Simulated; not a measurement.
# La2O2I2, PBE: a self-consistent calculation at fixed positions

Program: an electronic-structure code (development build), plane waves with its own PAW datasets. The cell matches entry 9009171 of the Crystallography Open Database, at 1.009 times its volume per atom.

## Input

Lengths are in Å, energies in eV and positions fractional. Keys for the starting density, mixing and convergence are left out.

```yaml
crystal:
  lattice:
    - [4.156856, 0.0, 0.0]
    - [0.0, 4.156856, 0.0]
    - [0.0, 0.0, 9.154311]
  atoms:
    - { symbol: La, position: [0.0, 0.5, 0.135] }
    - { symbol: La, position: [0.5, 0.0, 0.865] }
    - { symbol: O, position: [0.0, 0.0, 0.0] }
    - { symbol: O, position: [0.5, 0.5, 0.0] }
    - { symbol: I, position: [0.0, 0.5, 0.66] }
    - { symbol: I, position: [0.5, 0.0, 0.34] }
kpoints:
  mp_grid: { grid: [4, 4, 2], shift: [0.0, 0.0, 0.5] }
magnetization:
  spin_polarized: false
scf:
  occupations: { method: methfessel_paxton, width: 0.0159 }
  lower_state_search: "off"
hamiltonian:
  pseudopotentials: { kind: paw }
  xc: pbe
basis:
  ecutwfc: 420
```

## Result

- Free energy: -28672.6005 eV per cell, -4778.7667 eV per atom (its zero depends on the PAW datasets)
- Energy extrapolated to zero smearing: -28672.6005 eV per cell
- Valence electrons: 68
- k-points at the start of the run: 6
- Spin: not polarised

Electrons near each atom are the smooth valence density's integral over a sphere (radii in Å: La 1.40, O 0.95, I 1.40). The spheres may overlap, only waves up to 11 Å⁻¹ are summed, and the values aren't ionic charges.

| Atom | Electrons |
|---|---|
| La 1 | 8.21 |
| La 2 | 8.21 |
| O 3 | 5.68 |
| O 4 | 5.68 |
| I 5 | 15.14 |
| I 6 | 15.14 |

Long-wave Fourier components of the smooth valence density, as its integral over the cell times exp(-iG·r), in electrons:

| h k l | d, Å | Re | Im |
|---|---|---|---|
| 0 0 1 | 9.154 | 7.37 | 0.00 |
| 0 0 2 | 4.577 | -2.10 | 0.00 |
| 0 1 1 | 3.785 | 0.00 | -12.1 |
| 0 1 -1 | 3.785 | 0.00 | 12.1 |
| 1 0 1 | 3.785 | 0.00 | 12.1 |
| 1 0 -1 | 3.785 | 0.00 | -12.1 |
| 0 1 2 | 3.077 | 0.00 | 27.1 |
| 0 1 -2 | 3.077 | 0.00 | -27.1 |
| 1 0 2 | 3.077 | 0.00 | -27.1 |
| 1 0 -2 | 3.077 | 0.00 | 27.1 |
| 0 0 3 | 3.051 | 22.7 | 0.00 |
| 1 1 0 | 2.939 | -18.6 | 0.00 |
| 1 -1 0 | 2.939 | -18.6 | 0.00 |
| 1 1 1 | 2.799 | 14.1 | 0.00 |

This state isn't known to be the ground state.
